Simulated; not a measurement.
# PtLu2Si4Co6, a composed functional: a self-consistent calculation at fixed positions

Program: an electronic-structure code (development build), plane waves with its own PAW datasets. The cell is a known structure type with other elements put in, then strained and with its atoms displaced. It was generated, and needn't be a real material.

## Input

Lengths are in Å, energies in eV and positions fractional. Keys for the starting density, mixing and convergence are left out.

```yaml
crystal:
  lattice:
    - [3.886501, 0.031502, 0.05345]
    - [-1.915969, 3.429532, -0.057203]
    - [-1.715481, 0.988699, 16.273972]
  atoms:
    - { symbol: Pt, position: [0.015224, 0.981053, 0.992915] }
    - { symbol: Lu, position: [0.37774, 0.543034, 0.288325] }
    - { symbol: Lu, position: [0.584165, 0.450744, 0.696467] }
    - { symbol: Si, position: [0.147077, 0.871854, 0.427778] }
    - { symbol: Si, position: [0.838961, 0.129606, 0.593017] }
    - { symbol: Co, position: [0.655238, 0.30075, 0.043517] }
    - { symbol: Co, position: [0.293864, 0.678715, 0.955264] }
    - { symbol: Co, position: [0.800276, 0.188195, 0.437214] }
    - { symbol: Co, position: [0.171562, 0.831086, 0.55785] }
    - { symbol: Si, position: [0.784455, 0.308454, 0.213955] }
    - { symbol: Si, position: [0.224149, 0.693536, 0.795765] }
    - { symbol: Co, position: [0.051118, 0.963002, 0.144858] }
    - { symbol: Co, position: [0.942104, 0.068742, 0.838083] }
kpoints:
  mp_grid: { grid: [5, 5, 2], shift: [0.5, 0.5, 0.5] }
magnetization:
  spin_polarized: false
scf:
  occupations: { method: fermi_dirac, width: 0.1066 }
  lower_state_search: "off"
hamiltonian:
  pseudopotentials: { kind: paw }
  xc: { exchange: { rpw86: 0.64, pbe: 0.36 }, correlation: vwn5 }
basis:
  ecutwfc: 420
```

## Result

- Free energy: -76051.5807 eV per cell, -5850.1216 eV per atom (its zero depends on the PAW datasets)
- Energy extrapolated to zero smearing: -76051.2722 eV per cell
- Valence electrons: 186
- k-points at the start of the run: 25
- Spin: not polarised

Electrons near each atom are the smooth valence density's integral over a sphere (radii in Å: Pt 1.40, Lu 1.40, Si 1.40, Co 1.39). The spheres may overlap, only waves up to 11 Å⁻¹ are summed, and the values aren't ionic charges.

| Atom | Electrons |
|---|---|
| Pt 1 | 17.55 |
| Lu 2 | 23.09 |
| Lu 3 | 23.00 |
| Si 4 | 3.84 |
| Si 5 | 3.64 |
| Co 6 | 16.80 |
| Co 7 | 17.13 |
| Co 8 | 16.82 |
| Co 9 | 16.98 |
| Si 10 | 3.72 |
| Si 11 | 3.65 |
| Co 12 | 16.55 |
| Co 13 | 16.70 |

Long-wave Fourier components of the smooth valence density, as its integral over the cell times exp(-iG·r), in electrons:

| h k l | d, Å | Re | Im |
|---|---|---|---|
| 0 0 1 | 16.304 | 19.2 | 1.16 |
| 0 0 2 | 8.152 | 14.9 | -2.64 |
| 0 0 3 | 5.435 | 22.3 | 2.03 |
| 0 0 4 | 4.076 | 22.5 | 1.42 |
| 0 1 0 | 3.440 | 4.57 | -3.22 |
| 1 0 0 | 3.403 | 9.87 | -4.89 |
| 0 1 1 | 3.402 | 13.5 | 2.28 |
| 1 0 -1 | 3.368 | 23.9 | -4.38 |
| 1 -1 -1 | 3.345 | 0.97 | -2.86 |
| 1 -1 0 | 3.344 | 14.7 | -2.15 |
| 0 1 -1 | 3.331 | 13.8 | -0.41 |
| 1 0 1 | 3.296 | 1.54 | -3.11 |
| 0 0 5 | 3.261 | -2.39 | -5.63 |
| 0 1 2 | 3.231 | 36.1 | 2.97 |

This state isn't known to be the ground state.
